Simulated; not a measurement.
# Os8Gd4, PBE: a self-consistent calculation at fixed positions

Program: an electronic-structure code (development build), plane waves with its own PAW datasets. The cell is strained, with displaced atoms. It was generated, and needn't be a real material.

## Input

Lengths are in Å, energies in eV and positions fractional. Keys for the starting density, mixing and convergence are left out.

```yaml
crystal:
  lattice:
    - [5.47391, -0.00575, 0.03891]
    - [-2.741934, 4.719183, -0.007868]
    - [0.064652, 0.022231, 8.980265]
  atoms:
    - { symbol: Os, position: [0.97927, 0.988051, 0.011616] }
    - { symbol: Os, position: [0.951032, 0.954398, 0.532425] }
    - { symbol: Os, position: [0.785617, 0.611538, 0.264808] }
    - { symbol: Os, position: [0.117627, 0.858534, 0.738245] }
    - { symbol: Os, position: [0.299616, 0.109853, 0.25035] }
    - { symbol: Os, position: [0.130102, 0.339528, 0.766331] }
    - { symbol: Os, position: [0.811062, 0.165986, 0.248952] }
    - { symbol: Os, position: [0.614376, 0.828182, 0.744272] }
    - { symbol: Gd, position: [0.394648, 0.684107, 0.069051] }
    - { symbol: Gd, position: [0.674468, 0.330122, 0.579636] }
    - { symbol: Gd, position: [0.303444, 0.647524, 0.415219] }
    - { symbol: Gd, position: [0.621315, 0.288523, 0.956163] }
kpoints:
  mp_grid: { grid: [4, 4, 2], shift: [0.5, 0.0, 0.0] }
magnetization:
  spin_polarized: false
scf:
  occupations: { method: fermi_dirac }
  lower_state_search: "off"
hamiltonian:
  pseudopotentials: { kind: paw }
  xc: pbe
basis:
  ecutwfc: 420
```

## Result

- Free energy: -128377.6409 eV per cell, -10698.1367 eV per atom (its zero depends on the PAW datasets)
- Energy extrapolated to zero smearing: -128376.1169 eV per cell
- Valence electrons: 200
- k-points at the start of the run: 16
- Spin: not polarised

Electrons near each atom are the smooth valence density's integral over a sphere (radii in Å: Os 1.40, Gd 1.40). The spheres may overlap, only waves up to 11 Å⁻¹ are summed, and the values aren't ionic charges.

| Atom | Electrons |
|---|---|
| Os 1 | 14.81 |
| Os 2 | 15.09 |
| Os 3 | 14.86 |
| Os 4 | 15.11 |
| Os 5 | 14.83 |
| Os 6 | 14.81 |
| Os 7 | 14.88 |
| Os 8 | 14.91 |
| Gd 9 | 16.04 |
| Gd 10 | 15.96 |
| Gd 11 | 15.95 |
| Gd 12 | 15.96 |

Long-wave Fourier components of the smooth valence density, as its integral over the cell times exp(-iG·r), in electrons:

| h k l | d, Å | Re | Im |
|---|---|---|---|
| 0 0 1 | 8.979 | 1.05 | -1.10 |
| 1 -1 0 | 4.739 | 6.90 | 1.39 |
| 1 0 0 | 4.730 | 4.07 | 8.38 |
| 0 1 0 | 4.716 | 13.8 | 2.09 |
| 0 0 2 | 4.490 | -14.9 | -7.53 |
| 1 0 1 | 4.211 | -7.38 | 5.37 |
| 1 -1 1 | 4.208 | -0.31 | 7.62 |
| 0 1 1 | 4.184 | 3.99 | -1.11 |
| 1 -1 -1 | 4.174 | 7.27 | 0.14 |
| 0 1 -1 | 4.167 | 5.46 | -9.95 |
| 1 0 -1 | 4.159 | -9.95 | -8.64 |
| 1 0 2 | 3.281 | 1.03 | 4.05 |
| 1 -1 2 | 3.275 | -3.70 | -5.28 |
| 0 1 2 | 3.260 | -2.99 | -8.12 |

This state isn't known to be the ground state.
